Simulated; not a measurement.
# Ni4As4S4, RPBE: a self-consistent calculation at fixed positions

Program: an electronic-structure code (development build), plane waves with its own PAW datasets. The cell matches entry 9012258 of the Crystallography Open Database, at 1.026 times its volume per atom.

## Input

Lengths are in Å, energies in eV and positions fractional. Keys for the starting density, mixing and convergence are left out.

```yaml
crystal:
  lattice:
    - [5.73788178, 0.0, 0.0]
    - [0.0, 5.73788178, 0.0]
    - [0.0, 0.0, 5.73788178]
  atoms:
    - { symbol: Ni, position: [0.9944, 0.9944, 0.9944] }
    - { symbol: Ni, position: [0.5056, 0.0056, 0.4944] }
    - { symbol: Ni, position: [0.4944, 0.5056, 0.0056] }
    - { symbol: Ni, position: [0.0056, 0.4944, 0.5056] }
    - { symbol: As, position: [0.6182, 0.6182, 0.6182] }
    - { symbol: As, position: [0.8818, 0.3818, 0.1182] }
    - { symbol: As, position: [0.1182, 0.8818, 0.3818] }
    - { symbol: As, position: [0.3818, 0.1182, 0.8818] }
    - { symbol: S, position: [0.3849, 0.3849, 0.3849] }
    - { symbol: S, position: [0.1151, 0.6151, 0.8849] }
    - { symbol: S, position: [0.8849, 0.1151, 0.6151] }
    - { symbol: S, position: [0.6151, 0.8849, 0.1151] }
kpoints:
  mp_grid: { grid: [3, 3, 3], shift: [0.0, 0.0, 0.0] }
magnetization:
  spin_polarized: false
scf:
  occupations: { method: methfessel_paxton, width: 0.0422 }
  lower_state_search: "off"
hamiltonian:
  pseudopotentials: { kind: paw }
  xc: rpbe
basis:
  ecutwfc: 420
```

## Result

- Free energy: -46452.3030 eV per cell, -3871.0253 eV per atom (its zero depends on the PAW datasets)
- Energy extrapolated to zero smearing: -46452.3027 eV per cell
- Valence electrons: 156
- k-points at the start of the run: 4
- Spin: not polarised

Electrons near each atom are the smooth valence density's integral over a sphere (radii in Å: Ni 1.38, As 1.40, S 1.32). The spheres may overlap, only waves up to 11 Å⁻¹ are summed, and the values aren't ionic charges.

| Atom | Electrons |
|---|---|
| Ni 1 | 17.88 |
| Ni 2 | 17.88 |
| Ni 3 | 17.88 |
| Ni 4 | 17.88 |
| As 5 | 14.06 |
| As 6 | 14.06 |
| As 7 | 14.06 |
| As 8 | 14.06 |
| S 9 | 5.42 |
| S 10 | 5.42 |
| S 11 | 5.42 |
| S 12 | 5.42 |

Long-wave Fourier components of the smooth valence density, as its integral over the cell times exp(-iG·r), in electrons:

| h k l | d, Å | Re | Im |
|---|---|---|---|
| 0 1 1 | 4.057 | 0.00 | -13.8 |
| 0 1 -1 | 4.057 | 0.00 | -13.8 |
| 1 0 1 | 4.057 | 0.00 | -13.8 |
| 1 0 -1 | 4.057 | 0.00 | 13.8 |
| 1 1 0 | 4.057 | 0.00 | -13.8 |
| 1 -1 0 | 4.057 | 0.00 | -13.8 |
| 1 1 1 | 3.313 | 34.8 | -9.64 |
| 1 1 -1 | 3.313 | 34.8 | 9.64 |
| 1 -1 1 | 3.313 | 34.8 | 9.64 |
| 1 -1 -1 | 3.313 | 34.8 | -9.64 |
| 0 0 2 | 2.869 | 57.6 | 0.00 |
| 0 2 0 | 2.869 | 57.6 | 0.00 |
| 2 0 0 | 2.869 | 57.6 | 0.00 |
| 0 1 2 | 2.566 | 0.00 | 24.0 |

This state isn't known to be the ground state.
